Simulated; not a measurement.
# Cu5Gd, PBE: a self-consistent calculation at fixed positions

Program: an electronic-structure code (development build), plane waves with its own PAW datasets. The cell matches entry 2311047 of the Crystallography Open Database, at 0.993 times its volume per atom.

## Input

Lengths are in Å, energies in eV and positions fractional. Keys for the starting density, mixing and convergence are left out.

```yaml
crystal:
  lattice:
    - [5.006938, 0.0, 0.0]
    - [-2.503469, 4.33614, 0.0]
    - [0.0, 0.0, 4.107924]
  atoms:
    - { symbol: Cu, position: [0.3333, 0.6667, 0.0] }
    - { symbol: Cu, position: [0.6666, 0.3333, 0.0] }
    - { symbol: Gd, position: [0.0, 0.0, 0.0] }
    - { symbol: Cu, position: [0.5, 0.0, 0.5] }
    - { symbol: Cu, position: [0.5, 0.5, 0.5] }
    - { symbol: Cu, position: [0.0, 0.5, 0.5] }
kpoints:
  mp_grid: { grid: [4, 4, 5], shift: [0.0, 0.0, 0.0] }
magnetization:
  spin_polarized: false
scf:
  occupations: { method: fermi_dirac }
  lower_state_search: "off"
hamiltonian:
  pseudopotentials: { kind: paw }
  xc: pbe
basis:
  ecutwfc: 420
```

## Result

- Free energy: -42452.0315 eV per cell, -7075.3386 eV per atom (its zero depends on the PAW datasets)
- Energy extrapolated to zero smearing: -42451.5533 eV per cell
- Valence electrons: 113
- k-points at the start of the run: 21
- Spin: not polarised

Electrons near each atom are the smooth valence density's integral over a sphere (radii in Å: Cu 1.40, Gd 1.40). The spheres may overlap, only waves up to 11 Å⁻¹ are summed, and the values aren't ionic charges.

| Atom | Electrons |
|---|---|
| Cu 1 | 18.77 |
| Cu 2 | 18.77 |
| Gd 3 | 15.91 |
| Cu 4 | 18.82 |
| Cu 5 | 18.82 |
| Cu 6 | 18.82 |

Long-wave Fourier components of the smooth valence density, as its integral over the cell times exp(-iG·r), in electrons:

| h k l | d, Å | Re | Im |
|---|---|---|---|
| 0 1 0 | 4.336 | -19.7 | 0.00 |
| 1 0 0 | 4.336 | -19.7 | -0.01 |
| 1 -1 0 | 4.336 | -19.7 | -0.01 |
| 0 0 1 | 4.108 | -3.18 | 0.00 |
| 0 1 1 | 2.982 | 10.5 | 0.00 |
| 0 1 -1 | 2.982 | 10.5 | 0.00 |
| 1 0 1 | 2.982 | 10.5 | 0.00 |
| 1 0 -1 | 2.982 | 10.5 | 0.00 |
| 1 -1 1 | 2.982 | 10.5 | 0.00 |
| 1 -1 -1 | 2.982 | 10.5 | 0.00 |
| 1 1 0 | 2.503 | 22.1 | 0.01 |
| 1 -2 0 | 2.503 | 22.1 | 0.01 |
| 2 -1 0 | 2.503 | 22.1 | 0.02 |
| 0 2 0 | 2.168 | 31.5 | 0.00 |

This state isn't known to be the ground state.
